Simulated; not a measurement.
# SrB4, a composed functional: a self-consistent calculation at fixed positions

Program: an electronic-structure code (development build), plane waves with its own PAW datasets. The cell is a known structure type with other elements put in, at an estimated volume. It was generated, and needn't be a real material.

## Input

Lengths are in Å, energies in eV and positions fractional. Keys for the starting density, mixing and convergence are left out.

```yaml
crystal:
  lattice:
    - [0.0, 3.688197, 0.0]
    - [3.688197, 0.0, 0.0]
    - [1.844099, 1.844099, -4.464879]
  atoms:
    - { symbol: Sr, position: [0.0, 0.0, 0.0] }
    - { symbol: B, position: [0.38, 0.38, 0.24] }
    - { symbol: B, position: [0.62, 0.62, 0.76] }
    - { symbol: B, position: [0.75, 0.25, 0.5] }
    - { symbol: B, position: [0.25, 0.75, 0.5] }
kpoints:
  mp_grid: { grid: [3, 3, 3], shift: [0, 0, 0] }
magnetization:
  spin_polarized: false
scf:
  occupations: { method: fermi_dirac }
hamiltonian:
  pseudopotentials: { kind: paw }
  xc:
    exchange: hjs_pbesol
    correlation: pbesol
    exx: { coeff: 0.174, omega: 0.18 }
basis:
  ecutwfc: 420
```

## Result

The hybrid ran on the mesh above. Its free energy and density were then corrected to a 5×5×4 mesh, by adding the change that a PBEsol run showed between the two meshes.

- Free energy: -4114.3116 eV per cell, -822.8623 eV per atom (its zero depends on the PAW datasets)
- Valence electrons: 22
- k-points at the start of the run: 6
- Spin: not polarised

Electrons near each atom are the smooth valence density's integral over a sphere (radii in Å: Sr 1.40, B 1.15). The spheres may overlap, only waves up to 11 Å⁻¹ are summed, and the values aren't ionic charges.

| Atom | Electrons |
|---|---|
| Sr 1 | 8.27 |
| B 2 | 2.54 |
| B 3 | 2.54 |
| B 4 | 2.41 |
| B 5 | 2.41 |

Long-wave Fourier components of the smooth valence density, as its integral over the cell times exp(-iG·r), in electrons:

| h k l | d, Å | Re | Im |
|---|---|---|---|
| 0 0 1 | 4.465 | 2.99 | 0.00 |
| 0 1 0 | 3.409 | 3.01 | 0.00 |
| 0 1 1 | 3.409 | 3.01 | 0.00 |
| 1 0 0 | 3.409 | 3.01 | 0.00 |
| 1 0 1 | 3.409 | 3.01 | 0.00 |
| 1 1 1 | 2.608 | 3.81 | 0.00 |
| 1 -1 0 | 2.608 | 3.81 | 0.00 |
| 0 1 2 | 2.316 | 4.10 | 0.00 |
| 0 1 -1 | 2.316 | 4.10 | 0.00 |
| 1 0 2 | 2.316 | 4.10 | 0.00 |
| 1 0 -1 | 2.316 | 4.10 | 0.00 |
| 1 1 0 | 2.252 | 4.38 | 0.00 |
| 1 1 2 | 2.252 | 4.38 | 0.00 |
| 1 -1 1 | 2.252 | 4.39 | 0.00 |

This state isn't known to be the ground state.
